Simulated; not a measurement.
# I6PdRb2, a composed functional: a self-consistent calculation at fixed positions

Program: an electronic-structure code (development build), plane waves with its own PAW datasets. The cell is disordered. It was generated, and needn't be a real material.

## Input

Lengths are in Å, energies in eV and positions fractional. Keys for the starting density, mixing and convergence are left out.

```yaml
crystal:
  lattice:
    - [6.223786, -1.178401, 0.890954]
    - [-0.438657, 7.683285, 0.486071]
    - [0.935785, -1.414862, 8.01384]
  atoms:
    - { symbol: I, position: [0.861275, 0.88458, 0.337259] }
    - { symbol: I, position: [0.762935, 0.295558, 0.644879] }
    - { symbol: I, position: [0.596228, 0.57668, 0.118739] }
    - { symbol: I, position: [0.052612, 0.2982, 0.257634] }
    - { symbol: I, position: [0.147447, 0.649114, 0.057761] }
    - { symbol: I, position: [0.90387, 0.925178, 0.717111] }
    - { symbol: Pd, position: [0.246699, 0.24406, 0.849991] }
    - { symbol: Rb, position: [0.538334, 0.079926, 0.120083] }
    - { symbol: Rb, position: [0.314322, 0.626392, 0.583018] }
kpoints:
  mp_grid: { grid: [3, 3, 3], shift: [0.0, 0.0, 0.0] }
magnetization:
  spin_polarized: false
scf:
  occupations: { method: fermi_dirac }
  lower_state_search: "off"
hamiltonian:
  pseudopotentials: { kind: paw }
  xc: { exchange: b88, correlation: none }
basis:
  ecutwfc: 420
```

## Result

- Free energy: -58128.2994 eV per cell, -6458.6999 eV per atom (its zero depends on the PAW datasets)
- Energy extrapolated to zero smearing: -58128.1670 eV per cell
- Valence electrons: 138
- k-points at the start of the run: 14
- Spin: not polarised

Electrons near each atom are the smooth valence density's integral over a sphere (radii in Å: I 1.40, Pd 1.40, Rb 1.40). The spheres may overlap, only waves up to 11 Å⁻¹ are summed, and the values aren't ionic charges.

| Atom | Electrons |
|---|---|
| I 1 | 15.04 |
| I 2 | 15.03 |
| I 3 | 15.03 |
| I 4 | 15.01 |
| I 5 | 15.02 |
| I 6 | 15.03 |
| Pd 7 | 16.87 |
| Rb 8 | 7.43 |
| Rb 9 | 7.42 |

Long-wave Fourier components of the smooth valence density, as its integral over the cell times exp(-iG·r), in electrons:

| h k l | d, Å | Re | Im |
|---|---|---|---|
| 0 0 1 | 7.853 | 13.2 | -5.09 |
| 0 1 0 | 7.492 | -4.54 | -7.63 |
| 1 0 0 | 6.009 | 24.0 | 5.39 |
| 0 1 -1 | 5.580 | -29.5 | -7.42 |
| 1 0 1 | 5.518 | -7.67 | -23.7 |
| 0 1 1 | 5.274 | 1.67 | 12.6 |
| 1 -1 0 | 5.248 | 20.9 | 17.2 |
| 1 -1 1 | 5.029 | 13.0 | -6.61 |
| 1 1 0 | 4.275 | 6.71 | 15.3 |
| 1 0 -1 | 4.265 | -13.7 | -20.8 |
| 1 1 1 | 4.024 | -23.5 | 9.44 |
| 0 0 2 | 3.926 | -23.2 | -22.1 |
| 1 -1 -1 | 3.907 | -7.72 | -8.50 |
| 1 0 2 | 3.768 | -4.04 | 0.98 |

This state isn't known to be the ground state.
